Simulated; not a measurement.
# Os4Si4Sm2, r2SCAN: a self-consistent calculation at fixed positions

Program: an electronic-structure code (development build), plane waves with its own PAW datasets. The cell is strained, with displaced atoms. It was generated, and needn't be a real material.

## Input

Lengths are in Å, energies in eV and positions fractional. Keys for the starting density, mixing and convergence are left out.

```yaml
crystal:
  lattice:
    - [-2.21551, 6.307791, 4.814011]
    - [4.064618, 0.018608, -0.178535]
    - [2.252726, 2.031938, -4.708642]
  atoms:
    - { symbol: Os, position: [0.368197, 0.224898, 0.886331] }
    - { symbol: Os, position: [0.887917, 0.2423, 0.394702] }
    - { symbol: Os, position: [0.124756, 0.755193, 0.629648] }
    - { symbol: Os, position: [0.609327, 0.760466, 0.116139] }
    - { symbol: Si, position: [0.199221, 0.381755, 0.428036] }
    - { symbol: Si, position: [0.683263, 0.34815, 0.944188] }
    - { symbol: Si, position: [0.3181, 0.638889, 0.054349] }
    - { symbol: Si, position: [0.809244, 0.603369, 0.558183] }
    - { symbol: Sm, position: [0.999113, 0.98443, 0.005496] }
    - { symbol: Sm, position: [0.493924, 0.012152, 0.485822] }
kpoints:
  mp_grid: { grid: [3, 5, 4], shift: [0.0, 0.0, 0.0] }
magnetization:
  spin_polarized: false
scf:
  occupations: { method: gaussian, width: 0.0288 }
  lower_state_search: standard
hamiltonian:
  pseudopotentials: { kind: paw }
  xc: r2scan
basis:
  ecutwfc: 500
```

## Result

- Free energy: -64657.9330 eV per cell, -6465.7933 eV per atom (its zero depends on the PAW datasets)
- Energy extrapolated to zero smearing: -64657.9311 eV per cell
- Valence electrons: 112
- k-points at the start of the run: 31
- Spin: not polarised

Electrons near each atom are the smooth valence density's integral over a sphere (radii in Å: Os 1.40, Si 1.40, Sm 1.40). The spheres may overlap, only waves up to 11 Å⁻¹ are summed, and the values aren't ionic charges.

| Atom | Electrons |
|---|---|
| Os 1 | 15.45 |
| Os 2 | 15.26 |
| Os 3 | 15.30 |
| Os 4 | 15.45 |
| Si 5 | 4.28 |
| Si 6 | 4.36 |
| Si 7 | 4.92 |
| Si 8 | 4.27 |
| Sm 9 | 13.82 |
| Sm 10 | 13.84 |

Long-wave Fourier components of the smooth valence density, as the integral over the cell of the density times exp(-iG·r), in electrons:

| h k l | d, Å | Re | Im |
|---|---|---|---|
| 1 0 0 | 7.680 | -0.17 | -2.89 |
| 0 0 1 | 4.900 | 0.51 | -0.40 |
| 1 0 -1 | 4.631 | -26.3 | -3.07 |
| 1 -1 -1 | 3.841 | 13.4 | 0.03 |
| 2 0 0 | 3.840 | 19.0 | 1.16 |
| 1 0 1 | 3.764 | 11.9 | 1.09 |
| 0 1 1 | 3.639 | 1.36 | 2.32 |
| 0 1 0 | 3.596 | 19.0 | 0.15 |
| 1 -1 0 | 3.501 | -1.36 | -1.09 |
| 2 0 -1 | 3.420 | -0.56 | 2.55 |
| 2 -1 -1 | 3.262 | 0.56 | -2.29 |
| 1 1 0 | 3.057 | -0.79 | -0.81 |
| 1 1 1 | 2.921 | -14.5 | 1.24 |
| 2 -1 0 | 2.890 | -14.2 | 0.08 |

This state isn't known to be the ground state. Spin polarisation was switched off, and a magnetic state may lie much lower.
